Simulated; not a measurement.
# Pd2Hg2, LDA +U with spin-orbit coupling: a self-consistent calculation at fixed positions

Program: an electronic-structure code (development build), plane waves with its own PAW datasets. The cell is a crystal's, with a point defect. It was generated, and needn't be a real material.

## Input

Lengths are in Å, energies in eV and positions fractional. Keys for the starting density, mixing and convergence are left out.

```yaml
crystal:
  lattice:
    - [4.285988, -0.006112, 0.059088]
    - [-0.006112, 4.267893, -0.010957]
    - [0.050911, -0.009441, 3.689377]
  atoms:
    - { symbol: Pd, position: [0.020711, 0.999006, 0.028902], spin: 1, spin_axis: [0.0138, -0.00256, 0.9999] }
    - { symbol: Hg, position: [0.002784, 0.535772, 0.492763] }
    - { symbol: Pd, position: [0.487289, 0.005764, 0.529785], spin: 1, spin_axis: [0.0138, -0.00256, 0.9999] }
    - { symbol: Hg, position: [0.523693, 0.427059, 0.98113] }
kpoints:
  mp_grid: { grid: [4, 4, 5], shift: [0.0, 0.0, 0.5] }
magnetization:
  noncollinear: true
  spin_orbit: true
scf:
  occupations: { method: fermi_dirac }
hamiltonian:
  pseudopotentials: { kind: paw_fr }
  xc: lda
  hubbard:
    projectors: all-electron-ortho-atomic
    sites: [{ species: Pd, l: d, u_eff: 3.32 }]
basis:
  ecutwfc: 420
```

## Result

- Free energy: -40815.2835 eV per cell, -10203.8209 eV per atom (its zero depends on the PAW datasets)
- Energy extrapolated to zero smearing: -40815.2638 eV per cell
- Valence electrons: 76
- k-points at the start of the run: 80
- Spin: spinor wavefunctions, with every site's spin moment under 0.01 μB

Electrons near each atom are the smooth valence density's integral over a sphere (radii in Å: Pd 1.40, Hg 1.40). The spheres may overlap, only waves up to 11 Å⁻¹ are summed, and the values aren't ionic charges.

| Atom | Electrons |
|---|---|
| Pd 1 | 17.39 |
| Hg 2 | 18.73 |
| Pd 3 | 17.45 |
| Hg 4 | 18.80 |

Eigenvalues of the Hubbard occupation matrices (spin and orbital together):

- Pd 1 4d: 0.95 0.95 0.96 0.96 0.97 0.97 0.98 0.98 0.98 0.98
- Pd 3 4d: 0.95 0.95 0.97 0.97 0.97 0.97 0.98 0.98 0.98 0.98

Long-wave Fourier components of the smooth valence density, as its integral over the cell times exp(-iG·r), in electrons:

| h k l | d, Å | Re | Im |
|---|---|---|---|
| 1 0 0 | 4.285 | 0.09 | -0.98 |
| 0 1 0 | 4.268 | -0.28 | -3.85 |
| 0 0 1 | 3.688 | -0.07 | 1.13 |
| 1 -1 0 | 3.028 | -2.01 | -12.7 |
| 1 1 0 | 3.020 | -0.31 | 4.86 |
| 1 0 1 | 2.834 | -2.02 | -4.60 |
| 0 1 -1 | 2.798 | 0.17 | -6.60 |
| 0 1 1 | 2.784 | 1.80 | -7.90 |
| 1 0 -1 | 2.758 | -1.33 | 7.22 |
| 1 -1 1 | 2.367 | 36.2 | -5.70 |
| 1 1 1 | 2.355 | 36.3 | -1.97 |
| 1 1 -1 | 2.318 | 36.3 | 1.69 |
| 1 -1 -1 | 2.314 | 34.1 | -1.66 |
| 2 0 0 | 2.142 | 32.7 | -3.62 |

This state isn't known to be the ground state.
